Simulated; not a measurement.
# Al2, PBE: a self-consistent calculation at fixed positions

Program: an electronic-structure code (development build), plane waves with its own PAW datasets. The system is an isolated atom, molecule or cluster in a periodic box.

## Input

Lengths are in Å, energies in eV and positions fractional. Keys for the starting density, mixing and convergence are left out.

```yaml
crystal:
  lattice:
    - [11.012526, 0.0, 0.0]
    - [0.0, 9.072852, 0.0]
    - [0.0, 0.0, 8.614526]
  atoms:
    - { symbol: Al, position: [0.598024257, 0.513384162, 0.497088867], spin: 0.5 }
    - { symbol: Al, position: [0.401975743, 0.486615838, 0.502911133], spin: 0.5 }
kpoints:
  mp_grid: { grid: [1, 1, 1], shift: [0.0, 0.0, 0.0] }
magnetization:
  spin_polarized: true
scf:
  occupations: { method: gaussian, width: 0.1628 }
hamiltonian:
  pseudopotentials: { kind: paw }
  xc: pbe
basis:
  ecutwfc: 420
total_charge: -1
```

## Result

- Free energy: -1071.9635 eV per cell, -535.9818 eV per atom (its zero depends on the PAW datasets)
- Energy extrapolated to zero smearing: -1071.9630 eV per cell
- Valence electrons: 7
- k-points at the start of the run: 1
- Spin: collinear
- Total spin moment of the cell: about 3.0 μB

Electrons near each atom are the smooth valence density's integral over a sphere (radii in Å: Al 1.40). The spheres may overlap, only waves up to 11 Å⁻¹ are summed, and the values aren't ionic charges. The spin moments are the program's own, from other spheres that don't overlap.

| Atom | Electrons | Spin moment, μB |
|---|---|---|
| Al 1 | 1.94 | 0.18 |
| Al 2 | 1.94 | 0.18 |

Long-wave Fourier components of the smooth valence density, as its integral over the cell times exp(-iG·r), in electrons:

| h k l | d, Å | Re | Im |
|---|---|---|---|
| 1 0 0 | 11.012 | -4.63 | 0.00 |
| 0 1 0 | 9.073 | -5.51 | 0.00 |
| 0 0 1 | 8.614 | -5.40 | 0.00 |
| 1 1 0 | 7.003 | 3.48 | 0.00 |
| 1 -1 0 | 7.003 | 3.99 | 0.00 |
| 1 0 1 | 6.785 | 3.72 | 0.00 |
| 1 0 -1 | 6.785 | 3.62 | 0.00 |
| 0 1 1 | 6.247 | 4.34 | 0.00 |
| 0 1 -1 | 6.247 | 4.33 | 0.00 |
| 2 0 0 | 5.506 | 1.13 | 0.00 |
| 1 1 1 | 5.434 | -2.83 | 0.00 |
| 1 1 -1 | 5.434 | -2.73 | 0.00 |
| 1 -1 1 | 5.434 | -3.22 | 0.00 |
| 1 -1 -1 | 5.434 | -3.14 | 0.00 |

This state isn't known to be the ground state.
